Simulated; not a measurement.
# Si2Ag, r2SCAN: a self-consistent calculation at fixed positions

Program: an electronic-structure code (development build), plane waves with its own PAW datasets. The cell is a known structure type with other elements put in, at an estimated volume. It was generated, and needn't be a real material.

## Input

Lengths are in Å, energies in eV and positions fractional. Keys for the starting density, mixing and convergence are left out.

```yaml
crystal:
  lattice:
    - [3.63983, 0.0, 0.0]
    - [-1.819915, 3.152185, 0.0]
    - [0.0, 0.0, 4.080319]
  atoms:
    - { symbol: Si, position: [0.3333, 0.6667, 0.5] }
    - { symbol: Si, position: [0.6666, 0.3333, 0.5] }
    - { symbol: Ag, position: [0.0, 0.0, 0.0] }
kpoints:
  mp_grid: { grid: [6, 6, 5], shift: [0.0, 0.0, 0.0] }
magnetization:
  spin_polarized: false
scf:
  occupations: { method: fermi_dirac, width: 0.0254 }
  lower_state_search: "off"
hamiltonian:
  pseudopotentials: { kind: paw }
  xc: r2scan
basis:
  ecutwfc: 500
```

## Result

- Free energy: -8879.5264 eV per cell, -2959.8421 eV per atom (its zero depends on the PAW datasets)
- Energy extrapolated to zero smearing: -8879.5246 eV per cell
- Valence electrons: 27
- k-points at the start of the run: 39
- Spin: not polarised

Electrons near each atom are the smooth valence density's integral over a sphere (radii in Å: Si 1.40, Ag 1.40). The spheres may overlap, only waves up to 11 Å⁻¹ are summed, and the values aren't ionic charges.

| Atom | Electrons |
|---|---|
| Si 1 | 4.13 |
| Si 2 | 4.13 |
| Ag 3 | 18.09 |

Long-wave Fourier components of the smooth valence density, as its integral over the cell times exp(-iG·r), in electrons:

| h k l | d, Å | Re | Im |
|---|---|---|---|
| 0 0 1 | 4.080 | 11.0 | 0.00 |
| 1 0 0 | 3.152 | 11.8 | 0.00 |
| 1 -1 0 | 3.152 | 11.8 | 0.00 |
| 0 1 0 | 3.152 | 11.8 | 0.00 |
| 1 0 1 | 2.494 | 11.4 | 0.00 |
| 1 0 -1 | 2.494 | 11.4 | 0.00 |
| 1 -1 1 | 2.494 | 11.4 | 0.00 |
| 1 -1 -1 | 2.494 | 11.4 | 0.00 |
| 0 1 1 | 2.494 | 11.4 | 0.00 |
| 0 1 -1 | 2.494 | 11.4 | 0.00 |
| 0 0 2 | 2.040 | 8.95 | 0.00 |
| 2 -1 0 | 1.820 | 6.89 | 0.00 |
| 1 1 0 | 1.820 | 6.89 | 0.00 |
| 1 -2 0 | 1.820 | 6.89 | 0.00 |

This state isn't known to be the ground state.
